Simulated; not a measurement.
# O2, a composed functional: a self-consistent calculation at fixed positions

Program: an electronic-structure code (development build), plane waves with its own PAW datasets. The system is an isolated atom, molecule or cluster in a periodic box.

## Input

Lengths are in Å, energies in eV and positions fractional. Keys for the starting density, mixing and convergence are left out.

```yaml
crystal:
  lattice:
    - [11.667417, 0.0, 0.0]
    - [0.0, 10.337166, 0.0]
    - [0.0, 0.0, 11.969521]
  atoms:
    - { symbol: O, position: [0.589434, 0.332868, 0.46844] }
    - { symbol: O, position: [0.498497, 0.234604, 0.475172] }
kpoints:
  mp_grid: { grid: [1, 1, 1], shift: [0.0, 0.0, 0.0] }
magnetization:
  spin_polarized: false
scf:
  occupations: { method: cold, width: 0.065 }
  lower_state_search: "off"
hamiltonian:
  pseudopotentials: { kind: paw }
  xc: { exchange: { rpbe: 0.25, b88: 0.75 }, correlation: pbe }
basis:
  ecutwfc: 420
```

## Result

- Free energy: -1130.4651 eV per cell, -565.2326 eV per atom (its zero depends on the PAW datasets)
- Energy extrapolated to zero smearing: -1130.4509 eV per cell
- Valence electrons: 12
- k-points at the start of the run: 1
- Spin: not polarised

Electrons near each atom are the smooth valence density's integral over a sphere (radii in Å: O 0.95). The spheres may overlap, only waves up to 11 Å⁻¹ are summed, and the values aren't ionic charges.

| Atom | Electrons |
|---|---|
| O 1 | 5.31 |
| O 2 | 5.31 |

Long-wave Fourier components of the smooth valence density, as its integral over the cell times exp(-iG·r), in electrons:

| h k l | d, Å | Re | Im |
|---|---|---|---|
| 0 0 1 | 11.970 | -11.5 | -2.06 |
| 1 0 0 | 11.667 | -10.8 | 3.06 |
| 0 1 0 | 10.337 | -2.33 | -10.8 |
| 1 0 1 | 8.355 | 11.0 | -1.09 |
| 1 0 -1 | 8.355 | 9.78 | -4.77 |
| 0 1 1 | 7.824 | 0.38 | 10.9 |
| 0 1 -1 | 7.824 | 4.07 | 9.92 |
| 1 1 0 | 7.737 | 4.41 | 8.30 |
| 1 -1 0 | 7.737 | -0.73 | -11.3 |
| 1 1 1 | 6.498 | -2.85 | -8.85 |
| 1 1 -1 | 6.498 | -5.58 | -7.11 |
| 1 -1 1 | 6.498 | -1.24 | 11.0 |
| 1 -1 -1 | 6.498 | 2.64 | 10.7 |
| 0 0 2 | 5.985 | 10.2 | 3.77 |

This state isn't known to be the ground state.
